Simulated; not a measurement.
# YB2Ru3, PBE: a self-consistent calculation at fixed positions

Program: an electronic-structure code (development build), plane waves with its own PAW datasets. The cell matches entry 1510826 of the Crystallography Open Database, at 1.022 times its volume per atom.

## Input

Lengths are in Å, energies in eV and positions fractional. Keys for the starting density, mixing and convergence are left out.

```yaml
crystal:
  lattice:
    - [5.521703, 0.0, 0.0]
    - [-2.760852, 4.78194, 0.0]
    - [0.0, 0.0, 3.050487]
  atoms:
    - { symbol: "Y", position: [0.0, 0.0, 0.0] }
    - { symbol: B, position: [0.3333, 0.6667, 0.0] }
    - { symbol: B, position: [0.6666, 0.3333, 0.0] }
    - { symbol: Ru, position: [0.5, 0.0, 0.5] }
    - { symbol: Ru, position: [0.5, 0.5, 0.5] }
    - { symbol: Ru, position: [0.0, 0.5, 0.5] }
kpoints:
  mp_grid: { grid: [4, 4, 6], shift: [0.0, 0.0, 0.5] }
magnetization:
  spin_polarized: false
scf:
  occupations: { method: fermi_dirac }
  lower_state_search: "off"
hamiltonian:
  pseudopotentials: { kind: paw }
  xc: pbe
basis:
  ecutwfc: 420
```

## Result

- Free energy: -21799.3453 eV per cell, -3633.2242 eV per atom (its zero depends on the PAW datasets)
- Energy extrapolated to zero smearing: -21799.2680 eV per cell
- Valence electrons: 65
- k-points at the start of the run: 21
- Spin: not polarised

Electrons near each atom are the smooth valence density's integral over a sphere (radii in Å: Y 1.40, B 1.15, Ru 1.40). The spheres may overlap, only waves up to 11 Å⁻¹ are summed, and the values aren't ionic charges.

| Atom | Electrons |
|---|---|
| Y 1 | 8.94 |
| B 2 | 3.10 |
| B 3 | 3.10 |
| Ru 4 | 15.45 |
| Ru 5 | 15.45 |
| Ru 6 | 15.45 |

Long-wave Fourier components of the smooth valence density, as its integral over the cell times exp(-iG·r), in electrons:

| h k l | d, Å | Re | Im |
|---|---|---|---|
| 0 1 0 | 4.782 | -7.28 | 0.00 |
| 1 0 0 | 4.782 | -7.28 | 0.00 |
| 1 -1 0 | 4.782 | -7.28 | 0.00 |
| 0 0 1 | 3.050 | -21.2 | 0.00 |
| 1 1 0 | 2.761 | -1.96 | 0.00 |
| 1 -2 0 | 2.761 | -1.96 | 0.00 |
| 2 -1 0 | 2.761 | -1.96 | 0.00 |
| 0 1 1 | 2.572 | 11.5 | 0.00 |
| 0 1 -1 | 2.572 | 11.5 | 0.00 |
| 1 0 1 | 2.572 | 11.5 | 0.00 |
| 1 0 -1 | 2.572 | 11.5 | 0.00 |
| 1 -1 1 | 2.572 | 11.5 | 0.00 |
| 1 -1 -1 | 2.572 | 11.5 | 0.00 |
| 0 2 0 | 2.391 | 25.4 | 0.00 |

This state isn't known to be the ground state.
